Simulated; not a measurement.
# C, RPBE: a self-consistent calculation at fixed positions

Program: an electronic-structure code (development build), plane waves with its own PAW datasets. The system is an isolated atom, molecule or cluster in a periodic box.

## Input

Lengths are in Å, energies in eV and positions fractional. Keys for the starting density, mixing and convergence are left out.

```yaml
crystal:
  lattice:
    - [9.342017, 0.0, 0.0]
    - [0.0, 11.871883, 0.0]
    - [0.0, 0.0, 10.897164]
  atoms:
    - { symbol: C, position: [0.759448, 0.653747, 0.566354] }
kpoints:
  mp_grid: { grid: [1, 1, 1], shift: [0.0, 0.0, 0.0] }
magnetization:
  spin_polarized: false
scf:
  occupations: { method: gaussian, width: 0.0218 }
  lower_state_search: "off"
hamiltonian:
  pseudopotentials: { kind: paw }
  xc: rpbe
basis:
  ecutwfc: 420
```

## Result

- Free energy: -243.4615 eV per cell, -243.4615 eV per atom (its zero depends on the PAW datasets)
- Energy extrapolated to zero smearing: -243.4447 eV per cell
- Valence electrons: 4
- k-points at the start of the run: 1
- Spin: not polarised

Electrons near each atom are the smooth valence density's integral over a sphere (radii in Å: C 1.06). The spheres may overlap, only waves up to 11 Å⁻¹ are summed, and the values aren't ionic charges.

| Atom | Electrons |
|---|---|
| C 1 | 2.86 |

Long-wave Fourier components of the smooth valence density, as its integral over the cell times exp(-iG·r), in electrons:

| h k l | d, Å | Re | Im |
|---|---|---|---|
| 0 1 0 | 11.872 | -2.17 | 3.14 |
| 0 0 1 | 10.897 | -3.46 | 1.53 |
| 1 0 0 | 9.342 | 0.22 | 3.70 |
| 0 1 1 | 8.028 | 0.68 | -3.55 |
| 0 1 -1 | 8.028 | 3.08 | -1.89 |
| 1 1 0 | 7.342 | -3.03 | -1.84 |
| 1 -1 0 | 7.342 | 2.79 | -2.18 |
| 1 0 1 | 7.093 | -1.61 | -3.12 |
| 1 0 -1 | 7.093 | 1.23 | -3.29 |
| 1 1 1 | 6.089 | 3.33 | 0.43 |
| 1 1 -1 | 6.089 | 1.92 | 2.76 |
| 1 -1 1 | 6.089 | -1.58 | 2.97 |
| 1 -1 -1 | 6.089 | -3.26 | 0.82 |
| 0 2 0 | 5.936 | -1.18 | -3.12 |

This state isn't known to be the ground state.
